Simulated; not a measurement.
# NiTa, PBE: a self-consistent calculation at fixed positions

Program: an electronic-structure code (development build), plane waves with its own PAW datasets. The cell is a crystal's, with a point defect. It was generated, and needn't be a real material.

## Input

Lengths are in Å, energies in eV and positions fractional. Keys for the starting density, mixing and convergence are left out.

```yaml
crystal:
  lattice:
    - [-0.008019, 2.598569, 2.565263]
    - [2.507897, 0.090741, 2.466503]
    - [2.583206, 2.57512, 0.015431]
  atoms:
    - { symbol: Ni, position: [0.066697, 0.067634, 0.988076] }
    - { symbol: Ta, position: [0.577236, 0.570115, 0.388386] }
kpoints:
  mp_grid: { grid: [6, 6, 6], shift: [0.5, 0.5, 0.5] }
magnetization:
  spin_polarized: false
scf:
  occupations: { method: fermi_dirac }
  lower_state_search: "off"
hamiltonian:
  pseudopotentials: { kind: paw }
  xc: pbe
basis:
  ecutwfc: 420
```

## Result

- Free energy: -15771.0339 eV per cell, -7885.5170 eV per atom (its zero depends on the PAW datasets)
- Energy extrapolated to zero smearing: -15770.9966 eV per cell
- Valence electrons: 31
- k-points at the start of the run: 108
- Spin: not polarised

Electrons near each atom are the smooth valence density's integral over a sphere (radii in Å: Ni 1.38, Ta 1.40). The spheres may overlap, only waves up to 11 Å⁻¹ are summed, and the values aren't ionic charges.

| Atom | Electrons |
|---|---|
| Ni 1 | 18.18 |
| Ta 2 | 11.19 |

Long-wave Fourier components of the smooth valence density, as its integral over the cell times exp(-iG·r), in electrons:

| h k l | d, Å | Re | Im |
|---|---|---|---|
| 1 0 0 | 2.975 | 6.69 | -2.51 |
| 1 1 1 | 2.961 | 3.44 | -8.03 |
| 0 0 1 | 2.937 | 8.62 | -3.15 |
| 0 1 0 | 2.822 | 6.58 | -2.88 |
| 0 1 1 | 2.548 | 16.7 | -2.96 |
| 1 0 1 | 2.539 | 16.7 | -3.11 |
| 1 1 0 | 2.505 | 11.2 | -13.2 |
| 2 1 1 | 1.826 | 5.72 | -10.7 |
| 1 1 2 | 1.824 | 9.87 | -4.84 |
| 1 0 -1 | 1.817 | 9.47 | -7.12 |
| 1 -1 0 | 1.774 | 12.0 | -0.06 |
| 1 2 1 | 1.757 | 5.43 | -10.2 |
| 0 1 -1 | 1.744 | 9.12 | -6.70 |
| 2 1 2 | 1.556 | 1.74 | -7.25 |

This state isn't known to be the ground state.
